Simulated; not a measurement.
# La4Sb4Au4, a composed functional: a self-consistent calculation at fixed positions

Program: an electronic-structure code (development build), plane waves with its own PAW datasets. The cell is strained, with displaced atoms. It was generated, and needn't be a real material.

## Input

Lengths are in Å, energies in eV and positions fractional. Keys for the starting density, mixing and convergence are left out.

```yaml
crystal:
  lattice:
    - [2.360353, 3.965024, 0.019445]
    - [-2.296915, 3.928392, -0.008458]
    - [0.101251, 0.023019, 16.909104]
  atoms:
    - { symbol: La, position: [0.952001, 0.014555, 0.995884] }
    - { symbol: La, position: [0.936473, 0.025931, 0.509793] }
    - { symbol: Sb, position: [0.220343, 0.352519, 0.115131] }
    - { symbol: Sb, position: [0.632608, 0.69616, 0.603903] }
    - { symbol: Sb, position: [0.328951, 0.366454, 0.391246] }
    - { symbol: Sb, position: [0.628591, 0.662689, 0.880722] }
    - { symbol: Au, position: [0.380941, 0.27189, 0.643876] }
    - { symbol: Au, position: [0.662585, 0.694833, 0.157126] }
    - { symbol: Au, position: [0.296991, 0.350622, 0.847746] }
    - { symbol: Au, position: [0.664359, 0.621337, 0.326974] }
    - { symbol: La, position: [0.988688, 0.072181, 0.24678] }
    - { symbol: La, position: [0.015501, 0.02001, 0.757236] }
kpoints:
  mp_grid: { grid: [5, 5, 1], shift: [0.5, 0.5, 0.5] }
magnetization:
  spin_polarized: false
scf:
  occupations: { method: fermi_dirac, width: 0.0476 }
  lower_state_search: "off"
hamiltonian:
  pseudopotentials: { kind: paw }
  xc: { exchange: { slater: 0.55, rpbe: 0.45 }, correlation: pbe }
basis:
  ecutwfc: 420
```

## Result

- Free energy: -101793.2264 eV per cell, -8482.7689 eV per atom (its zero depends on the PAW datasets)
- Energy extrapolated to zero smearing: -101793.2190 eV per cell
- Valence electrons: 180
- k-points at the start of the run: 13
- Spin: not polarised

Electrons near each atom are the smooth valence density's integral over a sphere (radii in Å: La 1.40, Sb 1.40, Au 1.40). The spheres may overlap, only waves up to 11 Å⁻¹ are summed, and the values aren't ionic charges.

| Atom | Electrons |
|---|---|
| La 1 | 8.16 |
| La 2 | 8.24 |
| Sb 3 | 13.40 |
| Sb 4 | 13.41 |
| Sb 5 | 13.20 |
| Sb 6 | 13.29 |
| Au 7 | 18.02 |
| Au 8 | 18.08 |
| Au 9 | 18.01 |
| Au 10 | 18.03 |
| La 11 | 8.39 |
| La 12 | 8.24 |

Long-wave Fourier components of the smooth valence density, as its integral over the cell times exp(-iG·r), in electrons:

| h k l | d, Å | Re | Im |
|---|---|---|---|
| 0 0 1 | 16.908 | 0.23 | -1.35 |
| 0 0 2 | 8.454 | -18.2 | -2.15 |
| 0 0 3 | 5.636 | -6.66 | 12.3 |
| 0 0 4 | 4.227 | -56.6 | -9.63 |
| 1 0 0 | 4.039 | -24.6 | 0.60 |
| 0 1 0 | 3.983 | -25.8 | -4.54 |
| 1 1 0 | 3.946 | -27.5 | -7.82 |
| 1 0 1 | 3.939 | 27.0 | -8.73 |
| 1 0 -1 | 3.918 | -7.52 | 3.37 |
| 0 1 -1 | 3.885 | -16.8 | -4.92 |
| 0 1 1 | 3.869 | 13.6 | 12.1 |
| 1 1 1 | 3.845 | -23.6 | -3.75 |
| 1 1 -1 | 3.841 | 13.1 | -6.17 |
| 1 0 2 | 3.661 | 9.90 | -1.86 |

This state isn't known to be the ground state.
